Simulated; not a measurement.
# Ir2Sm6, PBE: a self-consistent calculation at fixed positions

Program: an electronic-structure code (development build), plane waves with its own PAW datasets. The cell is a known structure type with other elements put in, at an estimated volume. It was generated, and needn't be a real material.

## Input

Lengths are in Å, energies in eV and positions fractional. Keys for the starting density, mixing and convergence are left out.

```yaml
crystal:
  lattice:
    - [0.0, -3.577134, 5.271736]
    - [2.898717, -2.096008, -5.271736]
    - [4.102147, 2.096008, 5.271736]
  atoms:
    - { symbol: Ir, position: [0.0, 0.0, 0.0] }
    - { symbol: Ir, position: [0.5, 0.5, 0.5] }
    - { symbol: Sm, position: [0.417, 0.917, 0.75] }
    - { symbol: Sm, position: [0.083, 0.25, 0.75] }
    - { symbol: Sm, position: [0.75, 0.583, 0.75] }
    - { symbol: Sm, position: [0.583, 0.083, 0.25] }
    - { symbol: Sm, position: [0.917, 0.75, 0.25] }
    - { symbol: Sm, position: [0.25, 0.417, 0.25] }
kpoints:
  mp_grid: { grid: [4, 4, 3], shift: [0.5, 0.5, 0.5] }
magnetization:
  spin_polarized: false
scf:
  occupations: { method: fermi_dirac }
  lower_state_search: "off"
hamiltonian:
  pseudopotentials: { kind: paw }
  xc: pbe
basis:
  ecutwfc: 420
```

## Result

- Free energy: -73312.5526 eV per cell, -9164.0691 eV per atom (its zero depends on the PAW datasets)
- Energy extrapolated to zero smearing: -73310.4637 eV per cell
- Valence electrons: 130
- k-points at the start of the run: 16
- Spin: not polarised

Electrons near each atom are the smooth valence density's integral over a sphere (radii in Å: Ir 1.40, Sm 1.40). The spheres may overlap, only waves up to 11 Å⁻¹ are summed, and the values aren't ionic charges.

| Atom | Electrons |
|---|---|
| Ir 1 | 16.52 |
| Ir 2 | 16.52 |
| Sm 3 | 13.97 |
| Sm 4 | 13.97 |
| Sm 5 | 13.97 |
| Sm 6 | 13.97 |
| Sm 7 | 13.97 |
| Sm 8 | 13.97 |

Long-wave Fourier components of the smooth valence density, as its integral over the cell times exp(-iG·r), in electrons:

| h k l | d, Å | Re | Im |
|---|---|---|---|
| 1 0 1 | 4.694 | 27.2 | 0.00 |
| 0 1 -1 | 4.694 | 27.2 | 0.00 |
| 1 -1 0 | 4.694 | 27.2 | 0.00 |
| 0 1 1 | 3.472 | 22.8 | 0.00 |
| 1 0 -1 | 3.472 | 22.8 | 0.00 |
| 1 -1 2 | 3.472 | 22.8 | 0.00 |
| 2 -1 1 | 3.185 | -6.23 | 0.00 |
| 1 1 0 | 3.185 | -6.23 | 0.00 |
| 1 -2 1 | 3.185 | -6.23 | 0.00 |
| 0 0 2 | 2.978 | -31.7 | 0.00 |
| 2 -1 2 | 2.809 | -42.1 | 0.00 |
| 1 1 1 | 2.809 | 42.1 | 0.00 |
| 1 1 -1 | 2.809 | -42.1 | 0.00 |
| 1 -2 2 | 2.809 | 42.1 | 0.00 |

This state isn't known to be the ground state.
